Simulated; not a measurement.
# Ag2, a composed functional: a self-consistent calculation at fixed positions

Program: an electronic-structure code (development build), plane waves with its own PAW datasets. The system is an isolated atom, molecule or cluster in a periodic box.

## Input

Lengths are in Å, energies in eV and positions fractional. Keys for the starting density, mixing and convergence are left out.

```yaml
crystal:
  lattice:
    - [14.416804, 0.0, 0.0]
    - [0.0, 14.416804, 0.0]
    - [0.0, 0.0, 14.416804]
  atoms:
    - { symbol: Ag, position: [0.5, 0.5, 0.381154115], spin: 1.0 }
    - { symbol: Ag, position: [0.5, 0.5, 0.618845885], spin: -1.0 }
kpoints:
  mp_grid: { grid: [1, 1, 1], shift: [0, 0, 0] }
magnetization:
  spin_polarized: true
scf:
  occupations: { method: fermi_dirac }
hamiltonian:
  pseudopotentials: { kind: paw }
  xc:
    exchange: pbe
    correlation: pbe
    exx: { coeff: 0.144, omega: 0.296 }
basis:
  ecutwfc: 420
```

## Result

- Free energy: -15180.7699 eV per cell, -7590.3850 eV per atom (its zero depends on the PAW datasets)
- Valence electrons: 38
- k-points at the start of the run: 1
- Spin: collinear, with every site's spin moment under 0.01 μB

Electrons near each atom are the smooth valence density's integral over a sphere (radii in Å: Ag 1.40). The spheres may overlap, only waves up to 11 Å⁻¹ are summed, and the values aren't ionic charges.

| Atom | Electrons |
|---|---|
| Ag 1 | 17.79 |
| Ag 2 | 17.79 |

Long-wave Fourier components of the smooth valence density, as its integral over the cell times exp(-iG·r), in electrons:

| h k l | d, Å | Re | Im |
|---|---|---|---|
| 0 0 1 | 14.417 | -27.4 | 0.00 |
| 0 1 0 | 14.417 | -37.2 | 0.00 |
| 1 0 0 | 14.417 | -37.2 | 0.00 |
| 0 1 1 | 10.194 | 26.9 | 0.00 |
| 0 1 -1 | 10.194 | 26.9 | 0.00 |
| 1 0 1 | 10.194 | 26.9 | 0.00 |
| 1 0 -1 | 10.194 | 26.9 | 0.00 |
| 1 1 0 | 10.194 | 36.5 | 0.00 |
| 1 -1 0 | 10.194 | 36.5 | 0.00 |
| 1 1 1 | 8.323 | -26.3 | 0.00 |
| 1 1 -1 | 8.323 | -26.3 | 0.00 |
| 1 -1 1 | 8.323 | -26.3 | 0.00 |
| 1 -1 -1 | 8.323 | -26.3 | 0.00 |
| 0 0 2 | 7.208 | 2.99 | 0.00 |

This state isn't known to be the ground state.
